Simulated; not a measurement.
# Ir4Ge8Tb4, r2SCAN: a self-consistent calculation at fixed positions

Program: an electronic-structure code (development build), plane waves with its own PAW datasets. The cell is a slab in vacuum. It was generated, and needn't be a real material.

## Input

Lengths are in Å, energies in eV and positions fractional. Keys for the starting density, mixing and convergence are left out.

```yaml
crystal:
  lattice:
    - [9.252672, 0.0, 0.0]
    - [-4.298328, -8.297695, 0.0]
    - [0.0, 0.0, 15.137509]
  atoms:
    - { symbol: Ir, position: [0.282168, 0.551929, 0.2231] }
    - { symbol: Ir, position: [0.573111, 0.261395, 0.213004] }
    - { symbol: Ir, position: [0.971449, 0.678896, 0.107457] }
    - { symbol: Ir, position: [0.675672, 0.982426, 0.098468] }
    - { symbol: Ge, position: [0.199356, 0.803862, 0.208766] }
    - { symbol: Ge, position: [0.819295, 0.21401, 0.186253] }
    - { symbol: Ge, position: [0.054192, 0.434099, 0.11832] }
    - { symbol: Ge, position: [0.442123, 0.029295, 0.122202] }
    - { symbol: Ge, position: [0.542791, 0.688446, 0.15907] }
    - { symbol: Ge, position: [0.701659, 0.542921, 0.161217] }
    - { symbol: Tb, position: [0.319101, 0.325456, 0.095265] }
    - { symbol: Tb, position: [0.924133, 0.914633, 0.225422] }
    - { symbol: Ge, position: [0.936625, 0.100512, 0.023987] }
    - { symbol: Ge, position: [0.114264, 0.963234, 0.024189] }
    - { symbol: Tb, position: [0.325447, 0.74907, 0.027024] }
    - { symbol: Tb, position: [0.73674, 0.313107, 0.030404] }
kpoints:
  mp_grid: { grid: [3, 2, 1], shift: [0.0, 0.5, 0.0] }
magnetization:
  spin_polarized: false
scf:
  occupations: { method: cold, width: 0.0274 }
hamiltonian:
  pseudopotentials: { kind: paw }
  xc: r2scan
basis:
  ecutwfc: 500
```

## Result

- Free energy: -122019.4639 eV per cell, -7626.2165 eV per atom (its zero depends on the PAW datasets)
- Energy extrapolated to zero smearing: -122019.4624 eV per cell
- Valence electrons: 256
- k-points at the start of the run: 3
- Spin: not polarised

Electrons near each atom are the smooth valence density's integral over a sphere (radii in Å: Ir 1.40, Ge 1.40, Tb 1.40). The spheres may overlap, only waves up to 11 Å⁻¹ are summed, and the values aren't ionic charges.

| Atom | Electrons |
|---|---|
| Ir 1 | 15.92 |
| Ir 2 | 15.97 |
| Ir 3 | 16.01 |
| Ir 4 | 16.14 |
| Ge 5 | 12.89 |
| Ge 6 | 13.20 |
| Ge 7 | 13.09 |
| Ge 8 | 13.27 |
| Ge 9 | 13.16 |
| Ge 10 | 13.21 |
| Tb 11 | 16.71 |
| Tb 12 | 16.68 |
| Ge 13 | 12.91 |
| Ge 14 | 12.77 |
| Tb 15 | 16.79 |
| Tb 16 | 16.83 |

Long-wave Fourier components of the smooth valence density, as the integral over the cell of the density times exp(-iG·r), in electrons:

| h k l | d, Å | Re | Im |
|---|---|---|---|
| 0 0 1 | 15.137 | 159 | -160 |
| 0 1 0 | 8.298 | 7.11 | 2.95 |
| 1 0 0 | 8.216 | 5.21 | 5.41 |
| 1 -1 0 | 7.944 | -25.7 | 2.42 |
| 0 0 2 | 7.569 | -3.16 | -149 |
| 0 1 1 | 7.276 | 17.3 | 2.17 |
| 0 1 -1 | 7.276 | 3.61 | -9.57 |
| 1 0 1 | 7.221 | 13.1 | 6.47 |
| 1 0 -1 | 7.221 | -0.40 | -1.12 |
| 1 -1 1 | 7.034 | -21.4 | 14.4 |
| 1 -1 -1 | 7.034 | -21.3 | -8.39 |
| 0 1 2 | 5.592 | 18.7 | -6.09 |
| 0 1 -2 | 5.592 | 17.7 | -18.2 |
| 1 0 2 | 5.567 | 20.8 | 0.18 |

This state isn't known to be the ground state. Spin polarisation was switched off, and a magnetic state may lie much lower.
